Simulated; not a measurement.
# C2SiH8, a composed functional: a self-consistent calculation at fixed positions

Program: an electronic-structure code (development build), plane waves with its own PAW datasets. The system is an isolated atom, molecule or cluster in a periodic box.

## Input

Lengths are in Å, energies in eV and positions fractional. Keys for the starting density, mixing and convergence are left out.

```yaml
crystal:
  lattice:
    - [15.310852, 0.0, 0.0]
    - [0.0, 14.773076, 0.0]
    - [0.0, 0.0, 16.288338]
  atoms:
    - { symbol: C, position: [0.549934253, 0.460248671, 0.479088975] }
    - { symbol: Si, position: [0.476077897, 0.493497141, 0.566357717] }
    - { symbol: C, position: [0.543245014, 0.539907503, 0.414358624] }
    - { symbol: H, position: [0.611865794, 0.454747614, 0.50052144] }
    - { symbol: H, position: [0.53062096, 0.402263217, 0.454231949] }
    - { symbol: H, position: [0.388134206, 0.484075085, 0.537080685] }
    - { symbol: H, position: [0.498336031, 0.431395211, 0.635158284] }
    - { symbol: H, position: [0.491543288, 0.586149213, 0.591159273] }
    - { symbol: H, position: [0.48100517, 0.545164158, 0.393849374] }
    - { symbol: H, position: [0.586646113, 0.51925136, 0.364841716] }
    - { symbol: H, position: [0.567402988, 0.597736783, 0.443126905] }
kpoints:
  mp_grid: { grid: [1, 1, 1], shift: [0.0, 0.0, 0.0] }
magnetization:
  spin_polarized: false
scf:
  occupations: { method: fermi_dirac }
  lower_state_search: "off"
hamiltonian:
  pseudopotentials: { kind: paw }
  xc:
    exchange: { pbe: { weight: 1.0, kappa: 0.791, mu: 0.1939 } }
    correlation: pbe
basis:
  ecutwfc: 420
```

## Result

- Free energy: -1257.5180 eV per cell, -114.3198 eV per atom (its zero depends on the PAW datasets)
- Energy extrapolated to zero smearing: -1257.5180 eV per cell
- Valence electrons: 20
- k-points at the start of the run: 1
- Spin: not polarised

Electrons near each atom are the smooth valence density's integral over a sphere (radii in Å: C 1.06, Si 1.40, H 0.66). The spheres may overlap, only waves up to 11 Å⁻¹ are summed, and the values aren't ionic charges.

| Atom | Electrons |
|---|---|
| C 1 | 4.67 |
| Si 2 | 4.24 |
| C 3 | 4.70 |
| H 4 | 0.98 |
| H 5 | 1.01 |
| H 6 | 0.75 |
| H 7 | 0.72 |
| H 8 | 0.74 |
| H 9 | 0.98 |
| H 10 | 0.88 |
| H 11 | 0.94 |

Long-wave Fourier components of the smooth valence density, as its integral over the cell times exp(-iG·r), in electrons:

| h k l | d, Å | Re | Im |
|---|---|---|---|
| 0 0 1 | 16.288 | -17.5 | -1.40 |
| 1 0 0 | 15.311 | -18.4 | 2.59 |
| 0 1 0 | 14.773 | -18.5 | -0.03 |
| 1 0 1 | 11.156 | 17.7 | -1.05 |
| 1 0 -1 | 11.156 | 14.5 | -3.55 |
| 0 1 1 | 10.943 | 17.0 | 1.54 |
| 0 1 -1 | 10.943 | 15.4 | -1.16 |
| 1 1 0 | 10.631 | 17.1 | -2.38 |
| 1 -1 0 | 10.631 | 17.1 | -2.35 |
| 1 1 1 | 8.903 | -17.2 | 0.91 |
| 1 1 -1 | 8.903 | -12.7 | 3.02 |
| 1 -1 1 | 8.903 | -15.6 | 0.85 |
| 1 -1 -1 | 8.903 | -14.1 | 3.59 |
| 0 0 2 | 8.144 | 11.3 | 2.46 |

This state isn't known to be the ground state.
